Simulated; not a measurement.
# MnI2, PBE0: a self-consistent calculation at fixed positions

Program: an electronic-structure code (development build), plane waves with its own PAW datasets. The cell is strained, with displaced atoms. It was generated, and needn't be a real material.

## Input

Lengths are in Å, energies in eV and positions fractional. Keys for the starting density, mixing and convergence are left out.

```yaml
crystal:
  lattice:
    - [4.098153, 0.002468, -0.042996]
    - [-2.046939, 3.593622, 0.032122]
    - [-0.070489, 0.020112, 6.786389]
  atoms:
    - { symbol: Mn, position: [0.986636, 0.047932, 0.985175], spin: 4.5 }
    - { symbol: I, position: [0.360344, 0.631227, 0.203957] }
    - { symbol: I, position: [0.687695, 0.322208, 0.733352] }
kpoints:
  mp_grid: { grid: [5, 5, 3], shift: [0, 0, 0] }
magnetization:
  spin_polarized: true
scf:
  occupations: { method: fermi_dirac }
hamiltonian:
  pseudopotentials: { kind: paw }
  xc: pbe0
basis:
  ecutwfc: 420
```

## Result

- Free energy: -18933.9816 eV per cell, -6311.3272 eV per atom (its zero depends on the PAW datasets)
- Energy extrapolated to zero smearing: -18933.9816 eV per cell
- Valence electrons: 49
- k-points at the start of the run: 38
- Spin: collinear
- Total spin moment of the cell: about 5.0 μB

Electrons near each atom are the smooth valence density's integral over a sphere (radii in Å: Mn 1.40, I 1.40). The spheres may overlap, only waves up to 11 Å⁻¹ are summed, and the values aren't ionic charges. The spin moments are the program's own, from other spheres that don't overlap.

| Atom | Electrons | Spin moment, μB |
|---|---|---|
| Mn 1 | 13.90 | 4.45 |
| I 2 | 15.21 | 0.06 |
| I 3 | 15.17 | 0.07 |

Long-wave Fourier components of the smooth valence density, as its integral over the cell times exp(-iG·r), in electrons:

| h k l | d, Å | Re | Im |
|---|---|---|---|
| 0 0 1 | 6.785 | 16.3 | 1.86 |
| 0 1 0 | 3.595 | -2.25 | -5.28 |
| 1 0 0 | 3.562 | -0.62 | 2.74 |
| 1 -1 0 | 3.558 | 1.20 | 7.06 |
| 0 0 2 | 3.393 | -9.44 | -6.38 |
| 0 1 1 | 3.184 | 25.8 | 3.29 |
| 1 -1 -1 | 3.179 | -7.50 | 12.7 |
| 1 0 -1 | 3.174 | 26.6 | -5.90 |
| 0 1 -1 | 3.169 | -8.78 | -3.18 |
| 1 0 1 | 3.134 | -8.57 | 1.01 |
| 1 -1 1 | 3.124 | 27.4 | 3.04 |
| 1 -1 -2 | 2.482 | 12.0 | -0.67 |
| 1 0 -2 | 2.475 | 18.6 | -6.69 |
| 0 1 2 | 2.475 | 19.2 | 5.01 |

This state isn't known to be the ground state.
